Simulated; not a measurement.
# ScO3H6, PBE0: a self-consistent calculation at fixed positions

Program: an electronic-structure code (development build), plane waves with its own PAW datasets. The system is an isolated atom, molecule or cluster in a periodic box.

## Input

Lengths are in Å, energies in eV and positions fractional. Keys for the starting density, mixing and convergence are left out.

```yaml
crystal:
  lattice:
    - [12.415716, 0.0, 0.0]
    - [0.0, 11.751982, 0.0]
    - [0.0, 0.0, 11.626746]
  atoms:
    - { symbol: Sc, position: [0.515968783, 0.482996726, 0.490064429] }
    - { symbol: O, position: [0.373859716, 0.388665177, 0.413929923] }
    - { symbol: H, position: [0.332262433, 0.430228395, 0.354809162] }
    - { symbol: O, position: [0.418501596, 0.544470041, 0.645190838] }
    - { symbol: H, position: [0.378937897, 0.615374628, 0.624466266] }
    - { symbol: O, position: [0.660847692, 0.575270791, 0.570078422] }
    - { symbol: H, position: [0.667737567, 0.648971879, 0.540736761] }
    - { symbol: H, position: [0.613634917, 0.427535336, 0.375789213] }
    - { symbol: H, position: [0.478183032, 0.612298627, 0.397291028] }
    - { symbol: H, position: [0.557419691, 0.351028121, 0.584557735] }
kpoints:
  mp_grid: { grid: [1, 1, 1], shift: [0, 0, 0] }
magnetization:
  spin_polarized: true
scf:
  occupations: { method: gaussian, width: 0.0105 }
hamiltonian:
  pseudopotentials: { kind: paw }
  xc: pbe0
basis:
  ecutwfc: 420
```

## Result

- Free energy: -3926.4742 eV per cell, -392.6474 eV per atom (its zero depends on the PAW datasets)
- Valence electrons: 35
- k-points at the start of the run: 1
- Spin: collinear
- Total spin moment of the cell: about 3.0 μB

Electrons near each atom are the smooth valence density's integral over a sphere (radii in Å: Sc 1.40, O 0.95, H 0.66). The spheres may overlap, only waves up to 11 Å⁻¹ are summed, and the values aren't ionic charges. The spin moments are the program's own, from other spheres that don't overlap.

| Atom | Electrons | Spin moment, μB |
|---|---|---|
| Sc 1 | 9.42 | -0.03 |
| O 2 | 5.68 | 0.15 |
| H 3 | 1.00 | 0.00 |
| O 4 | 5.61 | 0.23 |
| H 5 | 0.98 | 0.00 |
| O 6 | 5.70 | 0.16 |
| H 7 | 1.14 | 0.00 |
| H 8 | 0.55 | 0.40 |
| H 9 | 0.58 | 0.28 |
| H 10 | 0.53 | 0.47 |

Long-wave Fourier components of the smooth valence density, as its integral over the cell times exp(-iG·r), in electrons:

| h k l | d, Å | Re | Im |
|---|---|---|---|
| 1 0 0 | 12.416 | -27.1 | -0.85 |
| 0 1 0 | 11.752 | -30.2 | -0.33 |
| 0 0 1 | 11.627 | -28.8 | 2.93 |
| 1 1 0 | 8.535 | 19.5 | 1.21 |
| 1 -1 0 | 8.535 | 27.7 | -0.24 |
| 1 0 1 | 8.487 | 20.2 | -2.73 |
| 1 0 -1 | 8.487 | 24.5 | 1.59 |
| 0 1 1 | 8.265 | 20.0 | -2.46 |
| 0 1 -1 | 8.265 | 29.7 | 3.68 |
| 1 1 1 | 6.880 | -11.3 | 3.25 |
| 1 1 -1 | 6.880 | -20.3 | -3.75 |
| 1 -1 1 | 6.880 | -25.1 | 2.79 |
| 1 -1 -1 | 6.880 | -21.6 | 0.67 |
| 2 0 0 | 6.208 | 10.3 | 3.26 |

This state isn't known to be the ground state.
